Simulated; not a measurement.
# DyB2Ru2, PBE: a self-consistent calculation at fixed positions

Program: an electronic-structure code (development build), plane waves with its own PAW datasets. The cell is a known structure type with other elements put in, then strained and with its atoms displaced. It was generated, and needn't be a real material.

## Input

Lengths are in Å, energies in eV and positions fractional. Keys for the starting density, mixing and convergence are left out.

```yaml
crystal:
  lattice:
    - [0.005199, 3.870539, -0.020373]
    - [3.859843, 0.005199, -0.009705]
    - [1.94376, 1.961461, -4.433168]
  atoms:
    - { symbol: Dy, position: [0.036034, 0.035011, 0.988814] }
    - { symbol: B, position: [0.360717, 0.35821, 0.26199] }
    - { symbol: B, position: [0.632807, 0.66738, 0.754242] }
    - { symbol: Ru, position: [0.751835, 0.23159, 0.511109] }
    - { symbol: Ru, position: [0.220774, 0.776141, 0.510859] }
kpoints:
  mp_grid: { grid: [5, 5, 4], shift: [0.5, 0.0, 0.5] }
magnetization:
  spin_polarized: false
scf:
  occupations: { method: fermi_dirac }
  lower_state_search: "off"
hamiltonian:
  pseudopotentials: { kind: paw }
  xc: pbe
basis:
  ecutwfc: 420
```

## Result

- Free energy: -22672.2082 eV per cell, -4534.4416 eV per atom (its zero depends on the PAW datasets)
- Energy extrapolated to zero smearing: -22671.8282 eV per cell
- Valence electrons: 58
- k-points at the start of the run: 50
- Spin: not polarised

Electrons near each atom are the smooth valence density's integral over a sphere (radii in Å: Dy 1.40, B 1.15, Ru 1.40). The spheres may overlap, only waves up to 11 Å⁻¹ are summed, and the values aren't ionic charges.

| Atom | Electrons |
|---|---|
| Dy 1 | 18.07 |
| B 2 | 2.91 |
| B 3 | 3.01 |
| Ru 4 | 15.65 |
| Ru 5 | 15.64 |

Long-wave Fourier components of the smooth valence density, as its integral over the cell times exp(-iG·r), in electrons:

| h k l | d, Å | Re | Im |
|---|---|---|---|
| 0 0 1 | 4.418 | -9.43 | 2.86 |
| 1 0 1 | 3.559 | 9.21 | -2.17 |
| 0 1 1 | 3.544 | 8.08 | -1.45 |
| 1 0 0 | 3.531 | 13.6 | -3.03 |
| 0 1 0 | 3.530 | 14.9 | -3.00 |
| 1 1 1 | 2.737 | -4.41 | -4.50 |
| 1 -1 0 | 2.729 | -2.93 | -1.74 |
| 1 0 2 | 2.356 | 12.9 | -1.06 |
| 0 1 2 | 2.347 | 13.3 | -1.34 |
| 1 1 2 | 2.338 | 24.6 | -4.23 |
| 0 1 -1 | 2.336 | 9.13 | -3.06 |
| 1 0 -1 | 2.332 | 9.65 | -3.11 |
| 1 -1 1 | 2.326 | 24.0 | 1.22 |
| 1 -1 -1 | 2.318 | 24.0 | 1.75 |

This state isn't known to be the ground state.
